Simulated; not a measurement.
# Ag6K2Se4, PBEsol with spin-orbit coupling: a self-consistent calculation at fixed positions

Program: an electronic-structure code (development build), plane waves with its own PAW datasets. The cell is strained, with displaced atoms. It was generated, and needn't be a real material.

## Input

Lengths are in Å, energies in eV and positions fractional. Keys for the starting density, mixing and convergence are left out.

```yaml
crystal:
  lattice:
    - [0.038026, 4.240219, -0.008291]
    - [8.242441, -2.048073, -0.057601]
    - [3.816686, 0.047713, -7.881146]
  atoms:
    - { symbol: Ag, position: [0.694552, 0.382859, 0.553588] }
    - { symbol: Ag, position: [0.316845, 0.627926, 0.437224] }
    - { symbol: K, position: [0.139914, 0.266552, 0.95362] }
    - { symbol: K, position: [0.867858, 0.732126, 0.041886] }
    - { symbol: Ag, position: [0.597111, 0.197008, 0.347047] }
    - { symbol: Ag, position: [0.416721, 0.808549, 0.647895] }
    - { symbol: Se, position: [0.5329, 0.037271, 0.787893] }
    - { symbol: Se, position: [0.491229, 0.983907, 0.207297] }
    - { symbol: Se, position: [0.211921, 0.401208, 0.291221] }
    - { symbol: Se, position: [0.800874, 0.59637, 0.721591] }
    - { symbol: Ag, position: [0.050323, 0.116905, 0.598446] }
    - { symbol: Ag, position: [0.933165, 0.876506, 0.404039] }
kpoints:
  mp_grid: { grid: [5, 3, 3], shift: [0.5, 0.0, 0.5] }
magnetization:
  noncollinear: true
  spin_orbit: true
scf:
  occupations: { method: fermi_dirac }
hamiltonian:
  pseudopotentials: { kind: paw_fr }
  xc: pbesol
basis:
  ecutwfc: 420
```

## Result

- Free energy: -69881.4802 eV per cell, -5823.4567 eV per atom (its zero depends on the PAW datasets)
- Energy extrapolated to zero smearing: -69881.4761 eV per cell
- Valence electrons: 196
- k-points at the start of the run: 23
- Spin: spinor wavefunctions, with every site's spin moment under 0.01 μB

Electrons near each atom are the smooth valence density's integral over a sphere (radii in Å: Ag 1.40, K 1.40, Se 1.40). The spheres may overlap, only waves up to 11 Å⁻¹ are summed, and the values aren't ionic charges.

| Atom | Electrons |
|---|---|
| Ag 1 | 18.05 |
| Ag 2 | 18.06 |
| K 3 | 7.83 |
| K 4 | 7.82 |
| Ag 5 | 18.16 |
| Ag 6 | 18.11 |
| Se 7 | 15.06 |
| Se 8 | 15.05 |
| Se 9 | 15.02 |
| Se 10 | 14.99 |
| Ag 11 | 18.15 |
| Ag 12 | 18.12 |

Long-wave Fourier components of the smooth valence density, as its integral over the cell times exp(-iG·r), in electrons:

| h k l | d, Å | Re | Im |
|---|---|---|---|
| 0 0 1 | 7.852 | -66.7 | -0.45 |
| 0 1 0 | 7.408 | 15.8 | -0.97 |
| 0 1 1 | 7.212 | -5.26 | -0.41 |
| 0 1 -1 | 4.488 | 16.7 | -1.50 |
| 0 1 2 | 4.357 | -7.91 | -1.41 |
| 0 2 1 | 4.128 | 25.1 | -1.48 |
| 1 0 0 | 4.092 | -18.7 | 4.42 |
| 1 -1 0 | 4.061 | -16.0 | 1.11 |
| 0 0 2 | 3.926 | -11.7 | 2.28 |
| 1 0 1 | 3.831 | -12.6 | 0.98 |
| 1 -1 -1 | 3.794 | -8.79 | -1.87 |
| 0 2 0 | 3.704 | 0.44 | -2.27 |
| 0 2 2 | 3.606 | -26.3 | 1.43 |
| 1 0 -1 | 3.455 | 16.3 | -2.84 |

This state isn't known to be the ground state.
